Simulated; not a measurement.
# K2AgAuCl6, r2SCAN with spin-orbit coupling: a self-consistent calculation at fixed positions

Program: an electronic-structure code (development build), plane waves with its own PAW datasets. The cell is a known structure type with other elements put in, at an estimated volume. It was generated, and needn't be a real material.

## Input

Lengths are in Å, energies in eV and positions fractional. Keys for the starting density, mixing and convergence are left out.

```yaml
crystal:
  lattice:
    - [0.0, 5.093441, 5.093441]
    - [5.093441, 0.0, 5.093441]
    - [5.093441, 5.093441, 0.0]
  atoms:
    - { symbol: K, position: [0.25, 0.25, 0.25] }
    - { symbol: K, position: [0.75, 0.75, 0.75] }
    - { symbol: Ag, position: [0.5, 0.5, 0.5] }
    - { symbol: Au, position: [0.0, 0.0, 0.0] }
    - { symbol: Cl, position: [0.76, 0.24, 0.24] }
    - { symbol: Cl, position: [0.24, 0.76, 0.24] }
    - { symbol: Cl, position: [0.24, 0.76, 0.76] }
    - { symbol: Cl, position: [0.76, 0.24, 0.76] }
    - { symbol: Cl, position: [0.24, 0.24, 0.76] }
    - { symbol: Cl, position: [0.76, 0.76, 0.24] }
kpoints:
  mp_grid: { grid: [3, 3, 3], shift: [0.0, 0.0, 0.0] }
magnetization:
  noncollinear: true
  spin_orbit: true
scf:
  occupations: { method: fermi_dirac }
hamiltonian:
  pseudopotentials: { kind: paw_fr }
  xc: r2scan
basis:
  ecutwfc: 500
```

## Result

- Free energy: -30329.6207 eV per cell, -3032.9621 eV per atom (its zero depends on the PAW datasets)
- Energy extrapolated to zero smearing: -30329.5530 eV per cell
- Valence electrons: 98
- k-points at the start of the run: 4
- Spin: spinor wavefunctions, with every site's spin moment under 0.01 μB

Electrons near each atom are the smooth valence density's integral over a sphere (radii in Å: K 1.40, Ag 1.40, Au 1.40, Cl 1.28). The spheres may overlap, only waves up to 11 Å⁻¹ are summed, and the values aren't ionic charges.

| Atom | Electrons |
|---|---|
| K 1 | 7.77 |
| K 2 | 7.77 |
| Ag 3 | 17.88 |
| Au 4 | 17.86 |
| Cl 5 | 6.24 |
| Cl 6 | 6.24 |
| Cl 7 | 6.24 |
| Cl 8 | 6.24 |
| Cl 9 | 6.24 |
| Cl 10 | 6.24 |

Long-wave Fourier components of the smooth valence density, as its integral over the cell times exp(-iG·r), in electrons:

| h k l | d, Å | Re | Im |
|---|---|---|---|
| 0 0 1 | 5.881 | 1.83 | 0.00 |
| 0 1 0 | 5.881 | 1.83 | 0.00 |
| 1 0 0 | 5.881 | 1.83 | 0.00 |
| 1 1 1 | 5.881 | 1.83 | 0.00 |
| 0 1 1 | 5.093 | 29.1 | 0.00 |
| 1 0 1 | 5.093 | 29.1 | 0.00 |
| 1 1 0 | 5.093 | 29.1 | 0.00 |
| 0 1 -1 | 3.602 | 30.2 | 0.00 |
| 1 0 -1 | 3.602 | 30.2 | 0.00 |
| 1 1 2 | 3.602 | 30.2 | 0.00 |
| 1 2 1 | 3.602 | 30.2 | 0.00 |
| 1 -1 0 | 3.602 | 30.2 | 0.00 |
| 2 1 1 | 3.602 | 30.2 | 0.00 |
| 0 1 2 | 3.071 | -1.43 | 0.00 |

This state isn't known to be the ground state.
